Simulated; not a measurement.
# Co2Ge2Ce2, revPBE: a self-consistent calculation at fixed positions

Program: an electronic-structure code (development build), plane waves with its own PAW datasets. The cell is a known structure type with other elements put in, at an estimated volume. It was generated, and needn't be a real material.

## Input

Lengths are in Å, energies in eV and positions fractional. Keys for the starting density, mixing and convergence are left out.

```yaml
crystal:
  lattice:
    - [4.14563643, 0.0, 0.0]
    - [0.0, 4.14563643, 0.0]
    - [0.0, 0.0, 6.85044148]
  atoms:
    - { symbol: Co, position: [0.0, 0.0, 0.0], spin: 3, spin_axis: [1.0, 0.0, 0.0] }
    - { symbol: Co, position: [0.5, 0.5, 0.0], spin: 3, spin_axis: [-0.5, 0.86602, 0.0] }
    - { symbol: Ge, position: [0.0, 0.5, 0.83] }
    - { symbol: Ge, position: [0.5, 0.0, 0.17] }
    - { symbol: Ce, position: [0.0, 0.5, 0.33], spin: 1, spin_axis: [-0.49999, -0.86603, 0.0] }
    - { symbol: Ce, position: [0.5, 0.0, 0.67], spin: 1, spin_axis: [1.0, 1.0e-05, 0.0] }
kpoints:
  mp_grid: { grid: [4, 4, 3], shift: [0.5, 0.5, 0.0] }
magnetization:
  noncollinear: true
  spin_orbit: false
scf:
  occupations: { method: cold, width: 0.076 }
hamiltonian:
  pseudopotentials: { kind: paw }
  xc: revpbe
basis:
  ecutwfc: 420
```

## Result

- Free energy: -32025.6727 eV per cell, -5337.6121 eV per atom (its zero depends on the PAW datasets)
- Energy extrapolated to zero smearing: -32025.6748 eV per cell
- Valence electrons: 86
- k-points at the start of the run: 8
- Spin: spinor wavefunctions
- Total spin moment of the cell: about (-0.3, -1.3, 0.0) μB

Electrons near each atom are the smooth valence density's integral over a sphere (radii in Å: Co 1.39, Ge 1.40, Ce 1.40). The spheres may overlap, only waves up to 11 Å⁻¹ are summed, and the values aren't ionic charges. The spin moments are the program's own, under a smooth weight round each atom that overlaps its neighbours', so an atom can show some of a neighbour's spin and they needn't add up to the total.

| Atom | Electrons | Spin moment (x, y, z), μB |
|---|---|---|
| Co 1 | 16.90 | 0.12, 0.64, 0.00 |
| Co 2 | 16.90 | 0.12, 0.64, 0.00 |
| Ge 3 | 13.27 | 0.00, 0.00, 0.00 |
| Ge 4 | 13.27 | 0.00, 0.00, 0.00 |
| Ce 5 | 9.42 | -0.16, -0.84, 0.00 |
| Ce 6 | 9.42 | -0.16, -0.84, 0.00 |

Long-wave Fourier components of the smooth valence density, as its integral over the cell times exp(-iG·r), in electrons:

| h k l | d, Å | Re | Im |
|---|---|---|---|
| 0 0 1 | 6.850 | 35.0 | 0.00 |
| 0 1 1 | 3.547 | 0.00 | -8.27 |
| 0 1 -1 | 3.547 | 0.00 | 8.27 |
| 1 0 1 | 3.547 | 0.00 | 8.27 |
| 1 0 -1 | 3.547 | 0.00 | -8.27 |
| 0 0 2 | 3.425 | 9.40 | 0.00 |
| 1 1 0 | 2.931 | -2.84 | 0.00 |
| 1 -1 0 | 2.931 | -2.84 | 0.00 |
| 1 1 1 | 2.695 | 18.7 | 0.00 |
| 1 1 -1 | 2.695 | 18.7 | 0.00 |
| 1 -1 1 | 2.695 | 18.7 | 0.00 |
| 1 -1 -1 | 2.695 | 18.7 | 0.00 |
| 0 1 2 | 2.640 | 0.00 | -21.0 |
| 0 1 -2 | 2.640 | 0.00 | 21.0 |

This state isn't known to be the ground state. An open f shell has many self-consistent states, and a run often ends in a higher one.
